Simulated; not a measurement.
# IrAgF3, a composed functional: a self-consistent calculation at fixed positions

Program: an electronic-structure code (development build), plane waves with its own PAW datasets. The cell is a known structure type with other elements put in, then strained and with its atoms displaced. It was generated, and needn't be a real material.

## Input

Lengths are in Å, energies in eV and positions fractional. Keys for the starting density, mixing and convergence are left out.

```yaml
crystal:
  lattice:
    - [3.813643, 0.003609, 0.069278]
    - [0.003609, 3.694921, -0.056835]
    - [0.069278, -0.056835, 3.729494]
  atoms:
    - { symbol: Ir, position: [0.513283, 0.482811, 0.505513], spin: 1.0 }
    - { symbol: Ag, position: [0.027164, 0.004787, 0.995983] }
    - { symbol: F, position: [0.488185, 0.496762, 0.969217] }
    - { symbol: F, position: [0.990028, 0.485277, 0.494404] }
    - { symbol: F, position: [0.508523, 0.991852, 0.475156] }
kpoints:
  mp_grid: { grid: [3, 3, 3], shift: [0, 0, 0] }
magnetization:
  spin_polarized: true
scf:
  occupations: { method: fermi_dirac }
hamiltonian:
  pseudopotentials: { kind: paw }
  xc:
    exchange: pbe
    correlation: pbe
    exx: { coeff: 0.467, omega: 0.171 }
basis:
  ecutwfc: 420
```

## Result

The hybrid ran on the mesh above. Its free energy and density were then corrected to a 5×5×5 mesh, by adding the change that a PBE run showed between the two meshes.

- Free energy: -21950.7561 eV per cell, -4390.1512 eV per atom (its zero depends on the PAW datasets)
- Valence electrons: 57
- k-points at the start of the run: 14
- Spin: collinear
- Total spin moment of the cell: about 0.5 μB

Electrons near each atom are the smooth valence density's integral over a sphere (radii in Å: Ir 1.40, Ag 1.40, F 0.96). The spheres may overlap, only waves up to 11 Å⁻¹ are summed, and the values aren't ionic charges. The spin moments are the program's own, from other spheres that don't overlap.

| Atom | Electrons | Spin moment, μB |
|---|---|---|
| Ir 1 | 17.74 | 0.25 |
| Ag 2 | 17.98 | 0.00 |
| F 3 | 7.06 | 0.00 |
| F 4 | 6.98 | 0.00 |
| F 5 | 7.03 | 0.00 |

Long-wave Fourier components of the smooth valence density, as its integral over the cell times exp(-iG·r), in electrons:

| h k l | d, Å | Re | Im |
|---|---|---|---|
| 1 0 0 | 3.812 | -3.38 | -1.25 |
| 0 0 1 | 3.726 | -3.26 | 0.77 |
| 0 1 0 | 3.694 | -3.13 | -2.05 |
| 1 0 1 | 2.715 | 15.6 | -4.09 |
| 0 1 -1 | 2.664 | 15.3 | 2.32 |
| 1 1 0 | 2.656 | 15.1 | -2.38 |
| 1 -1 0 | 2.649 | 15.0 | -2.32 |
| 1 0 -1 | 2.617 | 14.7 | -3.23 |
| 0 1 1 | 2.584 | 15.0 | -0.88 |
| 1 -1 1 | 2.209 | 16.0 | 1.80 |
| 1 1 1 | 2.167 | 15.3 | 1.15 |
| 1 1 -1 | 2.159 | 15.4 | -3.11 |
| 1 -1 -1 | 2.112 | 15.2 | -2.47 |
| 2 0 0 | 1.906 | 23.9 | -2.88 |

This state isn't known to be the ground state.
